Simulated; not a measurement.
# Os4Ge2Ca4, PBE: a self-consistent calculation at fixed positions

Program: an electronic-structure code (development build), plane waves with its own PAW datasets. The cell is a known structure type with other elements put in, then strained and with its atoms displaced. It was generated, and needn't be a real material.

## Input

Lengths are in Å, energies in eV and positions fractional. Keys for the starting density, mixing and convergence are left out.

```yaml
crystal:
  lattice:
    - [4.733773, 2.829228, 0.072918]
    - [4.775861, -2.901075, -0.081086]
    - [1.648575, -0.223605, -7.743333]
  atoms:
    - { symbol: Os, position: [0.263742, 0.96974, 0.954633] }
    - { symbol: Os, position: [0.006536, 0.730395, 0.489626] }
    - { symbol: Os, position: [0.755992, 0.964056, 0.022527] }
    - { symbol: Os, position: [0.039517, 0.239528, 0.518702] }
    - { symbol: Ge, position: [0.069516, 0.904006, 0.735499] }
    - { symbol: Ge, position: [0.899906, 0.132455, 0.205181] }
    - { symbol: Ca, position: [0.482978, 0.150439, 0.661659] }
    - { symbol: Ca, position: [0.696774, 0.621717, 0.810259] }
    - { symbol: Ca, position: [0.537875, 0.785363, 0.359738] }
    - { symbol: Ca, position: [0.288136, 0.488572, 0.136875] }
kpoints:
  mp_grid: { grid: [4, 4, 3], shift: [0.0, 0.0, 0.5] }
magnetization:
  spin_polarized: false
scf:
  occupations: { method: fermi_dirac }
  lower_state_search: "off"
hamiltonian:
  pseudopotentials: { kind: paw }
  xc: pbe
basis:
  ecutwfc: 420
```

## Result

- Free energy: -61391.4635 eV per cell, -6139.1463 eV per atom (its zero depends on the PAW datasets)
- Energy extrapolated to zero smearing: -61391.3321 eV per cell
- Valence electrons: 132
- k-points at the start of the run: 26
- Spin: not polarised

Electrons near each atom are the smooth valence density's integral over a sphere (radii in Å: Os 1.40, Ge 1.40, Ca 1.40). The spheres may overlap, only waves up to 11 Å⁻¹ are summed, and the values aren't ionic charges.

| Atom | Electrons |
|---|---|
| Os 1 | 15.03 |
| Os 2 | 14.80 |
| Os 3 | 14.91 |
| Os 4 | 14.92 |
| Ge 5 | 13.73 |
| Ge 6 | 13.17 |
| Ca 7 | 8.81 |
| Ca 8 | 8.78 |
| Ca 9 | 8.60 |
| Ca 10 | 8.59 |

Long-wave Fourier components of the smooth valence density, as its integral over the cell times exp(-iG·r), in electrons:

| h k l | d, Å | Re | Im |
|---|---|---|---|
| 0 0 1 | 7.734 | 0.59 | 5.54 |
| 0 1 0 | 4.881 | 35.3 | 9.25 |
| 1 0 0 | 4.867 | 25.5 | -0.90 |
| 1 1 0 | 4.650 | 8.25 | -0.99 |
| 0 1 1 | 4.453 | 8.13 | 9.17 |
| 1 1 1 | 4.412 | 13.8 | -1.76 |
| 1 0 1 | 4.242 | -9.30 | 3.46 |
| 1 0 -1 | 4.007 | -22.6 | 3.18 |
| 0 0 2 | 3.867 | 12.3 | -7.58 |
| 0 1 -1 | 3.865 | 21.2 | -4.55 |
| 1 1 -1 | 3.662 | 3.41 | 6.38 |
| 1 1 2 | 3.335 | 5.36 | -3.90 |
| 0 1 2 | 3.291 | -15.4 | 0.86 |
| 1 0 2 | 3.125 | 5.81 | -13.3 |

This state isn't known to be the ground state.
